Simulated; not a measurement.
# Fe2Br4YGe2Al2, PBE: a self-consistent calculation at fixed positions

Program: an electronic-structure code (development build), plane waves with its own PAW datasets. The cell is a stack of two films. It was generated, and needn't be a real material.

## Input

Lengths are in Å, energies in eV and positions fractional. Keys for the starting density, mixing and convergence are left out.

```yaml
crystal:
  lattice:
    - [6.52526, 0.053263, -0.047843]
    - [-0.03288, -3.977264, -0.031311]
    - [-0.079873, 0.084676, 10.544647]
  atoms:
    - { symbol: Fe, position: [0.640472, 0.800617, 0.138404] }
    - { symbol: Fe, position: [0.655167, 0.269722, 0.418913] }
    - { symbol: Br, position: [0.426687, 0.289559, 0.052237] }
    - { symbol: Br, position: [0.403303, 0.743856, 0.307408] }
    - { symbol: Br, position: [0.913953, 0.277972, 0.226361] }
    - { symbol: Br, position: [0.906439, 0.792871, 0.508001] }
    - { symbol: "Y", position: [0.074995, 0.278854, 0.893797] }
    - { symbol: Ge, position: [0.332682, 0.24674, 0.641969] }
    - { symbol: Ge, position: [0.82332, 0.775603, 0.749185] }
    - { symbol: Al, position: [0.701107, 0.293048, 0.636407] }
    - { symbol: Al, position: [0.423113, 0.736388, 0.753433] }
kpoints:
  mp_grid: { grid: [3, 5, 2], shift: [0.5, 0.5, 0.5] }
magnetization:
  spin_polarized: false
scf:
  occupations: { method: fermi_dirac }
  lower_state_search: "off"
hamiltonian:
  pseudopotentials: { kind: paw }
  xc: pbe
basis:
  ecutwfc: 420
```

## Result

- Free energy: -33604.7964 eV per cell, -3054.9815 eV per atom (its zero depends on the PAW datasets)
- Energy extrapolated to zero smearing: -33604.5582 eV per cell
- Valence electrons: 105
- k-points at the start of the run: 15
- Spin: not polarised

Electrons near each atom are the smooth valence density's integral over a sphere (radii in Å: Fe 1.40, Br 1.40, Y 1.40, Ge 1.40, Al 1.40). The spheres may overlap, only waves up to 11 Å⁻¹ are summed, and the values aren't ionic charges.

| Atom | Electrons |
|---|---|
| Fe 1 | 15.25 |
| Fe 2 | 15.26 |
| Br 3 | 6.10 |
| Br 4 | 6.05 |
| Br 5 | 6.01 |
| Br 6 | 6.08 |
| Y 7 | 8.77 |
| Ge 8 | 13.06 |
| Ge 9 | 13.13 |
| Al 10 | 2.45 |
| Al 11 | 2.19 |

Long-wave Fourier components of the smooth valence density, as its integral over the cell times exp(-iG·r), in electrons:

| h k l | d, Å | Re | Im |
|---|---|---|---|
| 0 0 1 | 10.543 | -7.49 | 1.22 |
| 1 0 0 | 6.524 | -13.0 | 21.1 |
| 1 0 -1 | 5.586 | -7.95 | -19.9 |
| 1 0 1 | 5.511 | 16.7 | 11.1 |
| 0 0 2 | 5.271 | -9.64 | -9.41 |
| 1 0 -2 | 4.131 | -1.22 | -16.1 |
| 1 0 2 | 4.070 | -7.48 | 8.65 |
| 0 1 0 | 3.977 | 2.01 | -7.36 |
| 0 1 -1 | 3.740 | -1.87 | 12.2 |
| 0 1 1 | 3.701 | 4.02 | 11.8 |
| 0 0 3 | 3.514 | -3.62 | -16.8 |
| 1 -1 0 | 3.421 | 17.6 | 0.41 |
| 1 1 0 | 3.371 | -18.8 | 7.53 |
| 2 0 0 | 3.262 | -8.93 | 1.06 |

This state isn't known to be the ground state.
